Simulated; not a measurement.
# Mn2Se4Cs4, r2SCAN +U: a self-consistent calculation at fixed positions

Program: an electronic-structure code (development build), plane waves with its own PAW datasets. The cell is strained, with displaced atoms. It was generated, and needn't be a real material.

## Input

Lengths are in Å, energies in eV and positions fractional. Keys for the starting density, mixing and convergence are left out.

```yaml
crystal:
  lattice:
    - [0.111346, 0.063332, 6.381106]
    - [7.79292, 0.154046, 0.126423]
    - [3.986156, 7.127357, -3.059485]
  atoms:
    - { symbol: Mn, position: [0.215953, 0.030772, 0.954828] }
    - { symbol: Mn, position: [0.778316, 0.989308, 0.98939] }
    - { symbol: Se, position: [0.887436, 0.26661, 0.84208] }
    - { symbol: Se, position: [0.114855, 0.720512, 0.19465] }
    - { symbol: Se, position: [0.637669, 0.083699, 0.20317] }
    - { symbol: Se, position: [0.39613, 0.880328, 0.821914] }
    - { symbol: Cs, position: [0.14681, 0.174766, 0.30762] }
    - { symbol: Cs, position: [0.823854, 0.841895, 0.67831] }
    - { symbol: Cs, position: [0.370601, 0.482317, 0.720917] }
    - { symbol: Cs, position: [0.634733, 0.516043, 0.305573] }
kpoints:
  mp_grid: { grid: [3, 3, 3], shift: [0.5, 0.0, 0.0] }
magnetization:
  spin_polarized: true
scf:
  occupations: { method: fermi_dirac }
hamiltonian:
  pseudopotentials: { kind: paw }
  xc: r2scan
  hubbard:
    projectors: atomic
    sites: [{ species: Mn, l: d, u_eff: 3.69 }]
    double_counting: amf
basis:
  ecutwfc: 500
```

## Result

- Free energy: -52477.4927 eV per cell, -5247.7493 eV per atom (its zero depends on the PAW datasets)
- Energy extrapolated to zero smearing: -52477.4927 eV per cell
- Valence electrons: 130
- k-points at the start of the run: 14
- Spin: collinear
- Total spin moment of the cell: about 0.0 μB

Electrons near each atom are the smooth valence density's integral over a sphere (radii in Å: Mn 1.40, Se 1.40, Cs 1.40). The spheres may overlap, only waves up to 11 Å⁻¹ are summed, and the values aren't ionic charges. The spin moments are the program's own, from other spheres that don't overlap.

| Atom | Electrons | Spin moment, μB |
|---|---|---|
| Mn 1 | 14.09 | 0.71 |
| Mn 2 | 14.27 | -0.64 |
| Se 3 | 15.38 | -0.01 |
| Se 4 | 15.15 | 0.01 |
| Se 5 | 15.06 | 0.00 |
| Se 6 | 15.12 | 0.00 |
| Cs 7 | 6.70 | 0.00 |
| Cs 8 | 6.70 | 0.00 |
| Cs 9 | 6.71 | 0.00 |
| Cs 10 | 6.70 | 0.00 |

Long-wave Fourier components of the smooth valence density, as the integral over the cell of the density times exp(-iG·r), in electrons:

| h k l | d, Å | Re | Im |
|---|---|---|---|
| 0 0 1 | 7.077 | 41.9 | 2.28 |
| 0 1 1 | 6.939 | 34.9 | 0.67 |
| 0 1 0 | 6.709 | 39.6 | 0.41 |
| 1 0 0 | 5.855 | 4.18 | 2.93 |
| 1 0 -1 | 5.775 | 3.07 | 3.14 |
| 1 1 0 | 5.016 | 13.3 | 0.16 |
| 1 -1 -1 | 4.855 | -0.50 | 1.57 |
| 1 1 1 | 4.172 | 37.3 | -2.77 |
| 0 1 2 | 4.108 | 29.6 | 2.51 |
| 1 -1 -2 | 4.024 | 28.7 | 1.12 |
| 1 1 -1 | 4.017 | -24.1 | -3.47 |
| 1 -1 0 | 3.984 | -20.6 | 8.22 |
| 0 1 -1 | 3.965 | 26.4 | -5.47 |
| 0 2 1 | 3.892 | -23.6 | -0.58 |

This state isn't known to be the ground state.
